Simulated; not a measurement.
# Sb4Cu2, r2SCANh: a self-consistent calculation at fixed positions

Program: an electronic-structure code (development build), plane waves with its own PAW datasets. The cell is a known structure type with other elements put in, at an estimated volume. It was generated, and needn't be a real material.

## Input

Lengths are in Å, energies in eV and positions fractional. Keys for the starting density, mixing and convergence are left out.

```yaml
crystal:
  lattice:
    - [4.034623, 0.0, 0.0]
    - [0.0, 4.034623, 0.0]
    - [0.0, 0.0, 8.140655]
  atoms:
    - { symbol: Sb, position: [0.0, 0.0, 0.0] }
    - { symbol: Sb, position: [0.5, 0.5, 0.0] }
    - { symbol: Sb, position: [0.5, 0.0, 0.625] }
    - { symbol: Sb, position: [0.0, 0.5, 0.375] }
    - { symbol: Cu, position: [0.5, 0.0, 0.26] }
    - { symbol: Cu, position: [0.0, 0.5, 0.74] }
kpoints:
  mp_grid: { grid: [3, 3, 2], shift: [0, 0, 0] }
magnetization:
  spin_polarized: false
scf:
  occupations: { method: fermi_dirac }
hamiltonian:
  pseudopotentials: { kind: paw }
  xc: r2scanh
basis:
  ecutwfc: 500
```

## Result

The hybrid ran on the mesh above. Its free energy and density were then corrected to a 5×5×3 mesh, by adding the change that an r2SCAN run showed between the two meshes.

- Free energy: -39254.1285 eV per cell, -6542.3548 eV per atom (its zero depends on the PAW datasets)
- Valence electrons: 98
- k-points at the start of the run: 6
- Spin: not polarised

Electrons near each atom are the smooth valence density's integral over a sphere (radii in Å: Sb 1.40, Cu 1.40). The spheres may overlap, only waves up to 11 Å⁻¹ are summed, and the values aren't ionic charges.

| Atom | Electrons |
|---|---|
| Sb 1 | 13.15 |
| Sb 2 | 13.15 |
| Sb 3 | 12.89 |
| Sb 4 | 12.89 |
| Cu 5 | 18.31 |
| Cu 6 | 18.31 |

Long-wave Fourier components of the smooth valence density, as its integral over the cell times exp(-iG·r), in electrons:

| h k l | d, Å | Re | Im |
|---|---|---|---|
| 0 0 1 | 8.141 | 5.70 | 0.00 |
| 0 0 2 | 4.070 | -10.5 | 0.00 |
| 0 1 1 | 3.615 | 0.00 | -17.0 |
| 0 1 -1 | 3.615 | 0.00 | 17.0 |
| 1 0 1 | 3.615 | 0.00 | 17.0 |
| 1 0 -1 | 3.615 | 0.00 | -17.0 |
| 0 1 2 | 2.865 | 0.00 | -13.4 |
| 0 1 -2 | 2.865 | 0.00 | 13.4 |
| 1 0 2 | 2.865 | 0.00 | 13.4 |
| 1 0 -2 | 2.865 | 0.00 | -13.4 |
| 1 1 0 | 2.853 | -28.4 | 0.00 |
| 1 -1 0 | 2.853 | -28.4 | 0.00 |
| 0 0 3 | 2.714 | 32.9 | 0.00 |
| 1 1 1 | 2.692 | 29.2 | 0.00 |

This state isn't known to be the ground state.
